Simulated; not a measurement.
# HgLu, HSE06: a self-consistent calculation at fixed positions

Program: an electronic-structure code (development build), plane waves with its own PAW datasets. The cell is strained, with displaced atoms. It was generated, and needn't be a real material.

## Input

Lengths are in Å, energies in eV and positions fractional. Keys for the starting density, mixing and convergence are left out.

```yaml
crystal:
  lattice:
    - [3.514917, -0.027342, 0.020927]
    - [-0.027342, 3.559853, -0.019808]
    - [0.020927, -0.019808, 3.550391]
  atoms:
    - { symbol: Hg, position: [0.026196, 0.987468, 0.956196] }
    - { symbol: Lu, position: [0.575626, 0.398443, 0.518849] }
kpoints:
  mp_grid: { grid: [3, 3, 3], shift: [0, 0, 0] }
magnetization:
  spin_polarized: false
scf:
  occupations: { method: gaussian, width: 0.0103 }
hamiltonian:
  pseudopotentials: { kind: paw }
  xc: hse06
basis:
  ecutwfc: 420
```

## Result

The hybrid ran on the mesh above. Its free energy and density were then corrected to a 5×5×5 mesh, by adding the change that a PBE run showed between the two meshes.

- Free energy: -28549.4597 eV per cell, -14274.7299 eV per atom (its zero depends on the PAW datasets)
- Valence electrons: 45
- k-points at the start of the run: 14
- Spin: not polarised

Electrons near each atom are the smooth valence density's integral over a sphere (radii in Å: Hg 1.40, Lu 1.40). The spheres may overlap, only waves up to 11 Å⁻¹ are summed, and the values aren't ionic charges.

| Atom | Electrons |
|---|---|
| Hg 1 | 18.86 |
| Lu 2 | 22.92 |

Long-wave Fourier components of the smooth valence density, as its integral over the cell times exp(-iG·r), in electrons:

| h k l | d, Å | Re | Im |
|---|---|---|---|
| 0 1 0 | 3.559 | -0.88 | -10.1 |
| 0 0 1 | 3.550 | -4.95 | 6.10 |
| 1 0 0 | 3.514 | -2.68 | 6.24 |
| 0 1 -1 | 2.527 | 21.5 | 8.42 |
| 1 -1 0 | 2.520 | 17.0 | -16.2 |
| 1 0 1 | 2.512 | 23.1 | -7.36 |
| 0 1 1 | 2.500 | 23.0 | 11.2 |
| 1 0 -1 | 2.483 | 23.5 | -9.69 |
| 1 1 0 | 2.482 | 25.2 | 1.56 |
| 1 -1 1 | 2.071 | 3.70 | 12.6 |
| 1 -1 -1 | 2.039 | -0.17 | 6.91 |
| 1 1 1 | 2.035 | -5.12 | 0.91 |
| 1 1 -1 | 2.034 | -5.01 | -6.34 |
| 0 2 0 | 1.780 | 9.40 | 11.5 |

This state isn't known to be the ground state.
